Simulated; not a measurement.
# Si2ThOs2, r2SCAN: a self-consistent calculation at fixed positions

Program: an electronic-structure code (development build), plane waves with its own PAW datasets. The cell is strained, with displaced atoms. It was generated, and needn't be a real material.

## Input

Lengths are in Å, energies in eV and positions fractional. Keys for the starting density, mixing and convergence are left out.

```yaml
crystal:
  lattice:
    - [-0.014008, 4.199835, 0.010315]
    - [4.236665, -0.014008, -0.012199]
    - [2.12561, 2.080837, -4.998361]
  atoms:
    - { symbol: Si, position: [0.430558, 0.374761, 0.188445] }
    - { symbol: Si, position: [0.534357, 0.624946, 0.791467] }
    - { symbol: Th, position: [0.963086, 0.904212, 0.037914] }
    - { symbol: Os, position: [0.771465, 0.316254, 0.469726] }
    - { symbol: Os, position: [0.198789, 0.793746, 0.542329] }
kpoints:
  mp_grid: { grid: [5, 5, 4], shift: [0.5, 0.5, 0.5] }
magnetization:
  spin_polarized: false
scf:
  occupations: { method: cold, width: 0.0157 }
  lower_state_search: "off"
hamiltonian:
  pseudopotentials: { kind: paw }
  xc: r2scan
basis:
  ecutwfc: 500
```

## Result

- Free energy: -37318.5290 eV per cell, -7463.7058 eV per atom (its zero depends on the PAW datasets)
- Energy extrapolated to zero smearing: -37318.5289 eV per cell
- Valence electrons: 52
- k-points at the start of the run: 50
- Spin: not polarised

Electrons near each atom are the smooth valence density's integral over a sphere (radii in Å: Si 1.40, Th 1.40, Os 1.40). The spheres may overlap, only waves up to 11 Å⁻¹ are summed, and the values aren't ionic charges.

| Atom | Electrons |
|---|---|
| Si 1 | 4.07 |
| Si 2 | 4.17 |
| Th 3 | 8.74 |
| Os 4 | 14.96 |
| Os 5 | 14.99 |

Long-wave Fourier components of the smooth valence density, as its integral over the cell times exp(-iG·r), in electrons:

| h k l | d, Å | Re | Im |
|---|---|---|---|
| 0 0 1 | 4.997 | -16.1 | -0.78 |
| 0 1 1 | 3.909 | -1.25 | 3.30 |
| 0 1 0 | 3.893 | 0.57 | 3.99 |
| 1 0 0 | 3.878 | 7.30 | 1.42 |
| 1 0 1 | 3.865 | 3.67 | -0.42 |
| 1 -1 0 | 2.993 | -10.8 | -8.90 |
| 1 1 1 | 2.973 | -12.1 | 7.77 |
| 0 1 2 | 2.626 | 8.29 | -2.11 |
| 1 0 -1 | 2.616 | -4.54 | 0.35 |
| 0 1 -1 | 2.612 | 6.74 | 0.57 |
| 1 0 2 | 2.604 | -0.32 | -0.57 |
| 1 -1 -1 | 2.576 | 16.1 | 6.13 |
| 1 -1 1 | 2.559 | 15.8 | 4.40 |
| 1 1 2 | 2.555 | 16.8 | -3.81 |

This state isn't known to be the ground state.
